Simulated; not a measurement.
# Zr3In, HSE06: a self-consistent calculation at fixed positions

Program: an electronic-structure code (development build), plane waves with its own PAW datasets. The cell is strained, with displaced atoms. It was generated, and needn't be a real material.

## Input

Lengths are in Å, energies in eV and positions fractional. Keys for the starting density, mixing and convergence are left out.

```yaml
crystal:
  lattice:
    - [4.353317, 0.004911, -0.025702]
    - [0.004911, 4.351191, -0.018821]
    - [-0.025702, -0.018821, 4.42135]
  atoms:
    - { symbol: Zr, position: [0.99341, 0.499093, 0.499852] }
    - { symbol: Zr, position: [0.492916, 0.007314, 0.506126] }
    - { symbol: Zr, position: [0.500791, 0.504046, 0.992318] }
    - { symbol: In, position: [0.999417, 0.004855, 0.008474] }
kpoints:
  mp_grid: { grid: [3, 3, 3], shift: [0, 0, 0] }
magnetization:
  spin_polarized: false
scf:
  occupations: { method: fermi_dirac }
hamiltonian:
  pseudopotentials: { kind: paw }
  xc: hse06
basis:
  ecutwfc: 420
```

## Result

The hybrid ran on the mesh above. Its free energy and density were then corrected to a 4×4×4 mesh, by adding the change that a PBE run showed between the two meshes.

- Free energy: -18160.7321 eV per cell, -4540.1830 eV per atom (its zero depends on the PAW datasets)
- Valence electrons: 49
- k-points at the start of the run: 14
- Spin: not polarised

Electrons near each atom are the smooth valence density's integral over a sphere (radii in Å: Zr 1.40, In 1.40). The spheres may overlap, only waves up to 11 Å⁻¹ are summed, and the values aren't ionic charges.

| Atom | Electrons |
|---|---|
| Zr 1 | 10.13 |
| Zr 2 | 10.12 |
| Zr 3 | 10.12 |
| In 4 | 11.76 |

Long-wave Fourier components of the smooth valence density, as its integral over the cell times exp(-iG·r), in electrons:

| h k l | d, Å | Re | Im |
|---|---|---|---|
| 0 0 1 | 4.421 | 1.43 | 0.21 |
| 1 0 0 | 4.353 | 1.46 | 0.05 |
| 0 1 0 | 4.351 | 1.42 | -0.53 |
| 1 0 -1 | 3.120 | 1.75 | 1.04 |
| 0 1 -1 | 3.115 | 1.79 | 0.71 |
| 0 1 1 | 3.088 | 1.77 | -0.24 |
| 1 0 1 | 3.084 | 1.77 | -0.88 |
| 1 1 0 | 3.081 | 1.78 | -0.67 |
| 1 -1 0 | 3.074 | 1.80 | -0.38 |
| 1 1 -1 | 2.545 | 20.5 | 0.19 |
| 1 -1 -1 | 2.526 | 20.3 | 1.19 |
| 1 -1 1 | 2.521 | 20.3 | 0.62 |
| 1 1 1 | 2.511 | 20.2 | -0.38 |
| 0 0 2 | 2.211 | 16.7 | -0.53 |

This state isn't known to be the ground state.
